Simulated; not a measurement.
# BaVO3, HSE06: a self-consistent calculation at fixed positions

Program: an electronic-structure code (development build), plane waves with its own PAW datasets. The cell is a known structure type with other elements put in, at an estimated volume. It was generated, and needn't be a real material.

## Input

Lengths are in Å, energies in eV and positions fractional. Keys for the starting density, mixing and convergence are left out.

```yaml
crystal:
  lattice:
    - [-3.98233575, 0.0, 0.0]
    - [0.0, -2.83691904, 2.84696807]
    - [0.0, 2.83691904, 2.84696807]
  atoms:
    - { symbol: Ba, position: [0.0, 0.0, 0.0], spin: 0.0 }
    - { symbol: V, position: [0.5, 0.517, 0.517], spin: 2.0 }
    - { symbol: O, position: [0.0, 0.489, 0.489], spin: 0.0 }
    - { symbol: O, position: [0.5, 0.99233, 0.50453], spin: 0.0 }
    - { symbol: O, position: [0.5, 0.50453, 0.99233], spin: 0.0 }
kpoints:
  mp_grid: { grid: [5, 5, 5], shift: [0, 0, 0] }
magnetization:
  spin_polarized: true
scf:
  occupations: { method: cold, width: 0.034 }
hamiltonian:
  pseudopotentials: { kind: paw }
  xc: hse06
basis:
  ecutwfc: 420
```

## Result

- Free energy: -10573.0536 eV per cell, -2114.6107 eV per atom (its zero depends on the PAW datasets)
- Energy extrapolated to zero smearing: -10573.0536 eV per cell
- Valence electrons: 41
- k-points at the start of the run: 27
- Spin: collinear
- Total spin moment of the cell: about 1.0 μB

Electrons near each atom are the smooth valence density's integral over a sphere (radii in Å: Ba 1.40, V 1.40, O 0.95). The spheres may overlap, only waves up to 11 Å⁻¹ are summed, and the values aren't ionic charges. The spin moments are the program's own, from other spheres that don't overlap.

| Atom | Electrons | Spin moment, μB |
|---|---|---|
| Ba 1 | 7.42 | 0.00 |
| V 2 | 12.76 | 0.82 |
| O 3 | 5.72 | 0.00 |
| O 4 | 5.72 | -0.01 |
| O 5 | 5.72 | -0.01 |

Long-wave Fourier components of the smooth valence density, as the integral over the cell of the density times exp(-iG·r), in electrons:

| h k l | d, Å | Re | Im |
|---|---|---|---|
| 0 0 1 | 4.019 | -9.46 | 1.09 |
| 0 1 0 | 4.019 | -9.46 | 1.09 |
| 1 0 0 | 3.982 | -9.49 | 0.00 |
| 0 1 1 | 2.847 | 6.23 | -1.27 |
| 0 1 -1 | 2.837 | 6.56 | 0.00 |
| 1 0 1 | 2.829 | 6.46 | -1.49 |
| 1 0 -1 | 2.829 | 6.36 | 1.49 |
| 1 1 0 | 2.829 | 6.46 | -1.49 |
| 1 -1 0 | 2.829 | 6.36 | 1.49 |
| 1 1 1 | 2.316 | 6.28 | 2.08 |
| 1 -1 -1 | 2.316 | 6.37 | -2.08 |
| 1 1 -1 | 2.311 | 6.11 | 0.00 |
| 1 -1 1 | 2.311 | 6.11 | 0.00 |
| 0 0 2 | 2.010 | 15.6 | -0.64 |

This state isn't known to be the ground state. A hybrid can settle in a wrong state on a partly filled d or f shell, so these values are doubtful.
